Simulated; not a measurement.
# K12Zn12As12, a composed functional: a self-consistent calculation at fixed positions

Program: an electronic-structure code (development build), plane waves with its own PAW datasets. The cell is a slab in vacuum. It was generated, and needn't be a real material.

## Input

Lengths are in Å, energies in eV and positions fractional. Keys for the starting density, mixing and convergence are left out.

```yaml
crystal:
  lattice:
    - [20.76279, 0.0, 0.0]
    - [-0.415482, 4.216072, 0.0]
    - [0.0, 0.0, 26.94623121]
  atoms:
    - { symbol: K, position: [0.633666, 0.84615, 0.34123215] }
    - { symbol: K, position: [0.15099, 0.601089, 0.41161442] }
    - { symbol: K, position: [0.676808, 0.328143, 0.47366653] }
    - { symbol: K, position: [0.19182, 0.135241, 0.54493315] }
    - { symbol: K, position: [0.708066, 0.862794, 0.61230323] }
    - { symbol: K, position: [0.217095, 0.654717, 0.67666507] }
    - { symbol: K, position: [0.879621, 0.915084, 0.32520775] }
    - { symbol: K, position: [0.402567, 0.76294, 0.37702592] }
    - { symbol: K, position: [0.911661, 0.392534, 0.44889353] }
    - { symbol: K, position: [0.426872, 0.220888, 0.51178255] }
    - { symbol: K, position: [0.94085, 0.988761, 0.57058787] }
    - { symbol: K, position: [0.450327, 0.72198, 0.64252599] }
    - { symbol: Zn, position: [0.246095, 0.617672, 0.315443] }
    - { symbol: Zn, position: [0.767709, 0.397221, 0.36967105] }
    - { symbol: Zn, position: [0.285555, 0.107355, 0.44538644] }
    - { symbol: Zn, position: [0.809984, 0.92115, 0.51418255] }
    - { symbol: Zn, position: [0.312851, 0.683438, 0.57871638] }
    - { symbol: Zn, position: [0.832414, 0.401361, 0.63819189] }
    - { symbol: Zn, position: [0.509751, 0.276922, 0.33050661] }
    - { symbol: Zn, position: [0.024226, 0.077769, 0.37778441] }
    - { symbol: Zn, position: [0.541282, 0.736215, 0.46183654] }
    - { symbol: Zn, position: [0.048607, 0.498292, 0.52362045] }
    - { symbol: Zn, position: [0.571167, 0.297449, 0.58346894] }
    - { symbol: Zn, position: [0.072398, 0.080358, 0.6556008] }
    - { symbol: As, position: [0.009486, 0.52182, 0.34596757] }
    - { symbol: As, position: [0.520394, 0.244786, 0.40646779] }
    - { symbol: As, position: [0.031657, 0.966393, 0.47860756] }
    - { symbol: As, position: [0.552592, 0.808175, 0.54565276] }
    - { symbol: As, position: [0.081343, 0.546718, 0.61222613] }
    - { symbol: As, position: [0.584199, 0.31547, 0.67804892] }
    - { symbol: As, position: [0.26845, 0.129748, 0.36125919] }
    - { symbol: As, position: [0.78196, 0.894361, 0.4098477] }
    - { symbol: As, position: [0.281699, 0.654615, 0.4783901] }
    - { symbol: As, position: [0.80518, 0.414273, 0.55681521] }
    - { symbol: As, position: [0.31433, 0.125656, 0.6263698] }
    - { symbol: As, position: [0.832925, 0.014541, 0.684557] }
kpoints:
  mp_grid: { grid: [1, 4, 1], shift: [0.0, 0.5, 0.0] }
magnetization:
  spin_polarized: false
scf:
  occupations: { method: cold, width: 0.0143 }
  lower_state_search: "off"
hamiltonian:
  pseudopotentials: { kind: paw }
  xc: { exchange: r2scan, correlation: pbe }
efield:
  axis: 3
  dipole_correction: true
basis:
  ecutwfc: 500
```

## Result

- Free energy: -116784.4745 eV per cell, -3244.0132 eV per atom (its zero depends on the PAW datasets)
- Energy extrapolated to zero smearing: -116784.4749 eV per cell
- Valence electrons: 432
- k-points at the start of the run: 2
- Spin: not polarised

Electrons near each atom are the smooth valence density's integral over a sphere (radii in Å: K 1.40, Zn 1.40, As 1.40). The spheres may overlap, only waves up to 11 Å⁻¹ are summed, and the values aren't ionic charges.

| Atom | Electrons |
|---|---|
| K 1 | 7.82 |
| K 2 | 7.85 |
| K 3 | 7.84 |
| K 4 | 7.84 |
| K 5 | 7.85 |
| K 6 | 7.86 |
| K 7 | 7.85 |
| K 8 | 7.86 |
| K 9 | 7.86 |
| K 10 | 7.83 |
| K 11 | 7.87 |
| K 12 | 7.84 |
| Zn 13 | 11.01 |
| Zn 14 | 11.24 |
| Zn 15 | 11.68 |
| Zn 16 | 11.23 |
| Zn 17 | 11.24 |
| Zn 18 | 11.69 |
| Zn 19 | 11.40 |
| Zn 20 | 11.45 |
| Zn 21 | 11.26 |
| Zn 22 | 11.29 |
| Zn 23 | 11.34 |
| Zn 24 | 11.13 |
| As 25 | 14.26 |
| As 26 | 14.41 |
| As 27 | 14.11 |
| As 28 | 14.28 |
| As 29 | 14.16 |
| As 30 | 13.71 |
| As 31 | 14.18 |
| As 32 | 14.13 |
| As 33 | 14.33 |
| As 34 | 14.28 |
| As 35 | 14.13 |
| As 36 | 14.09 |

Long-wave Fourier components of the smooth valence density, as its integral over the cell times exp(-iG·r), in electrons:

| h k l | d, Å | Re | Im |
|---|---|---|---|
| 0 0 1 | 26.946 | -326 | -1.81 |
| 1 0 0 | 20.663 | 6.59 | -0.10 |
| 1 0 1 | 16.397 | -15.9 | 2.23 |
| 1 0 -1 | 16.397 | 7.56 | 0.32 |
| 0 0 2 | 13.473 | 98.6 | 3.50 |
| 1 0 2 | 11.286 | 7.41 | -3.54 |
| 1 0 -2 | 11.286 | -9.54 | -0.94 |
| 2 0 0 | 10.331 | -5.12 | 4.58 |
| 2 0 1 | 9.647 | 5.78 | -10.2 |
| 2 0 -1 | 9.647 | -2.41 | 3.15 |
| 0 0 3 | 8.982 | 71.7 | -1.88 |
| 1 0 3 | 8.237 | 7.53 | 1.17 |
| 1 0 -3 | 8.237 | 1.11 | -1.55 |
| 2 0 2 | 8.198 | -0.08 | 7.50 |

This state isn't known to be the ground state.
